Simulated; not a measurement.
# ScMn4Al8, PBE: a self-consistent calculation at fixed positions

Program: an electronic-structure code (development build), plane waves with its own PAW datasets. The cell is a slab in vacuum. It was generated, and needn't be a real material.

## Input

Lengths are in Å, energies in eV and positions fractional. Keys for the starting density, mixing and convergence are left out.

```yaml
crystal:
  lattice:
    - [4.836414, 0.0, 0.0]
    - [2.528713, 6.320151, 0.0]
    - [0.0, 0.0, 18.98173]
  atoms:
    - { symbol: Sc, position: [0.277495, 0.960104, 0.1945] }
    - { symbol: Mn, position: [0.05949, 0.982817, 0.031043] }
    - { symbol: Mn, position: [0.756574, 0.470577, 0.194757] }
    - { symbol: Mn, position: [0.53821, 0.993921, 0.024881] }
    - { symbol: Mn, position: [0.265657, 0.460968, 0.193595] }
    - { symbol: Al, position: [0.881834, 0.763326, 0.121472] }
    - { symbol: Al, position: [0.654895, 0.201063, 0.121103] }
    - { symbol: Al, position: [0.665358, 0.166144, 0.269706] }
    - { symbol: Al, position: [0.8602, 0.731126, 0.259445] }
    - { symbol: Al, position: [0.073561, 0.284746, 0.304635] }
    - { symbol: Al, position: [0.393397, 0.615804, 0.305138] }
    - { symbol: Al, position: [0.45022, 0.649394, 0.080582] }
    - { symbol: Al, position: [0.113905, 0.323753, 0.083963] }
kpoints:
  mp_grid: { grid: [4, 3, 1], shift: [0.0, 0.0, 0.0] }
magnetization:
  spin_polarized: false
scf:
  occupations: { method: fermi_dirac }
  lower_state_search: "off"
hamiltonian:
  pseudopotentials: { kind: paw }
  xc: pbe
basis:
  ecutwfc: 420
```

## Result

- Free energy: -22026.4484 eV per cell, -1694.3422 eV per atom (its zero depends on the PAW datasets)
- Energy extrapolated to zero smearing: -22026.2058 eV per cell
- Valence electrons: 95
- k-points at the start of the run: 7
- Spin: not polarised

Electrons near each atom are the smooth valence density's integral over a sphere (radii in Å: Sc 1.40, Mn 1.40, Al 1.40). The spheres may overlap, only waves up to 11 Å⁻¹ are summed, and the values aren't ionic charges.

| Atom | Electrons |
|---|---|
| Sc 1 | 9.48 |
| Mn 2 | 14.49 |
| Mn 3 | 14.93 |
| Mn 4 | 14.45 |
| Mn 5 | 14.95 |
| Al 6 | 2.36 |
| Al 7 | 2.43 |
| Al 8 | 2.14 |
| Al 9 | 2.34 |
| Al 10 | 2.01 |
| Al 11 | 2.00 |
| Al 12 | 2.13 |
| Al 13 | 2.20 |

Long-wave Fourier components of the smooth valence density, as its integral over the cell times exp(-iG·r), in electrons:

| h k l | d, Å | Re | Im |
|---|---|---|---|
| 0 0 1 | 18.982 | 49.8 | -61.2 |
| 0 0 2 | 9.491 | -8.99 | -40.5 |
| 0 0 3 | 6.327 | -6.57 | 3.32 |
| 0 1 0 | 6.320 | 6.98 | -1.99 |
| 0 1 1 | 5.997 | 16.5 | 14.2 |
| 0 1 -1 | 5.997 | 23.0 | -12.3 |
| 0 1 2 | 5.261 | 36.3 | 6.54 |
| 0 1 -2 | 5.261 | 38.6 | 2.54 |
| 0 0 4 | 4.745 | 24.0 | 10.0 |
| 1 1 0 | 4.543 | 0.29 | -7.27 |
| 1 0 0 | 4.490 | -2.29 | -8.06 |
| 0 1 3 | 4.471 | 37.2 | -16.3 |
| 0 1 -3 | 4.471 | 32.2 | 24.2 |
| 1 1 1 | 4.418 | -6.53 | -3.72 |

This state isn't known to be the ground state.
